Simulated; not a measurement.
# Se4Ho2Rb2, LDA +U: a self-consistent calculation at fixed positions

Program: an electronic-structure code (development build), plane waves with its own PAW datasets. The cell is a known structure type with other elements put in, at an estimated volume. It was generated, and needn't be a real material.

## Input

Lengths are in Å, energies in eV and positions fractional. Keys for the starting density, mixing and convergence are left out.

```yaml
crystal:
  lattice:
    - [8.666936, 0.0, 0.0]
    - [-2.166734, 3.752895, 0.0]
    - [0.0, -2.501927, 7.728844]
  atoms:
    - { symbol: Se, position: [0.11755, 0.4702, 0.7053], spin: 0.0 }
    - { symbol: Se, position: [0.61755, 0.4702, 0.7053], spin: 0.0 }
    - { symbol: Se, position: [0.38245, 0.5298, 0.2947], spin: 0.0 }
    - { symbol: Se, position: [0.88245, 0.5298, 0.2947], spin: 0.0 }
    - { symbol: Ho, position: [0.25, 0.0, 0.5], spin: 4.0 }
    - { symbol: Ho, position: [0.75, 0.0, 0.5], spin: -4.0 }
    - { symbol: Rb, position: [0.0, 0.0, 0.0], spin: 0.0 }
    - { symbol: Rb, position: [0.5, 0.0, 0.0], spin: 0.0 }
kpoints:
  mp_grid: { grid: [3, 5, 3], shift: [0.0, 0.0, 0.5] }
magnetization:
  spin_polarized: true
scf:
  occupations: { method: cold, width: 0.0233 }
hamiltonian:
  pseudopotentials: { kind: paw }
  xc: lda
  hubbard:
    projectors: all-electron-ortho-atomic
    sites: [{ species: Ho, l: f, u_eff: 2.46 }]
    double_counting: amf
basis:
  ecutwfc: 420
```

## Result

- Free energy: -50089.8380 eV per cell, -6261.2298 eV per atom (its zero depends on the PAW datasets)
- Energy extrapolated to zero smearing: -50089.8380 eV per cell
- Valence electrons: 124
- k-points at the start of the run: 23
- Spin: collinear
- Total spin moment of the cell: about 0.0 μB

Electrons near each atom are the smooth valence density's integral over a sphere (radii in Å: Se 1.40, Ho 1.40, Rb 1.40). The spheres may overlap, only waves up to 11 Å⁻¹ are summed, and the values aren't ionic charges. The spin moments are the program's own, from other spheres that don't overlap.

| Atom | Electrons | Spin moment, μB |
|---|---|---|
| Se 1 | 15.03 | 0.01 |
| Se 2 | 15.03 | -0.01 |
| Se 3 | 15.03 | 0.01 |
| Se 4 | 15.03 | -0.01 |
| Ho 5 | 18.65 | 3.81 |
| Ho 6 | 18.65 | -3.81 |
| Rb 7 | 7.43 | 0.00 |
| Rb 8 | 7.43 | 0.00 |

Long-wave Fourier components of the smooth valence density, as its integral over the cell times exp(-iG·r), in electrons:

| h k l | d, Å | Re | Im |
|---|---|---|---|
| 0 0 1 | 7.729 | -39.6 | 0.00 |
| 0 0 2 | 3.864 | -0.82 | 0.00 |
| 2 -1 0 | 3.705 | -15.2 | 0.00 |
| 0 1 -1 | 3.705 | -15.2 | 0.00 |
| 2 0 0 | 3.705 | -15.2 | 0.00 |
| 0 1 0 | 3.571 | -7.73 | 0.00 |
| 2 -1 1 | 3.571 | -7.73 | 0.00 |
| 2 0 -1 | 3.571 | -7.73 | 0.00 |
| 2 0 1 | 3.150 | 78.6 | 0.00 |
| 2 -1 -1 | 3.150 | 78.6 | 0.00 |
| 0 1 -2 | 3.150 | 78.6 | 0.00 |
| 0 1 1 | 2.917 | 1.05 | 0.00 |
| 2 -1 2 | 2.917 | 1.05 | 0.00 |
| 2 0 -2 | 2.917 | 1.05 | 0.00 |

This state isn't known to be the ground state. An open f shell has many self-consistent states, and a run often ends in a higher one.
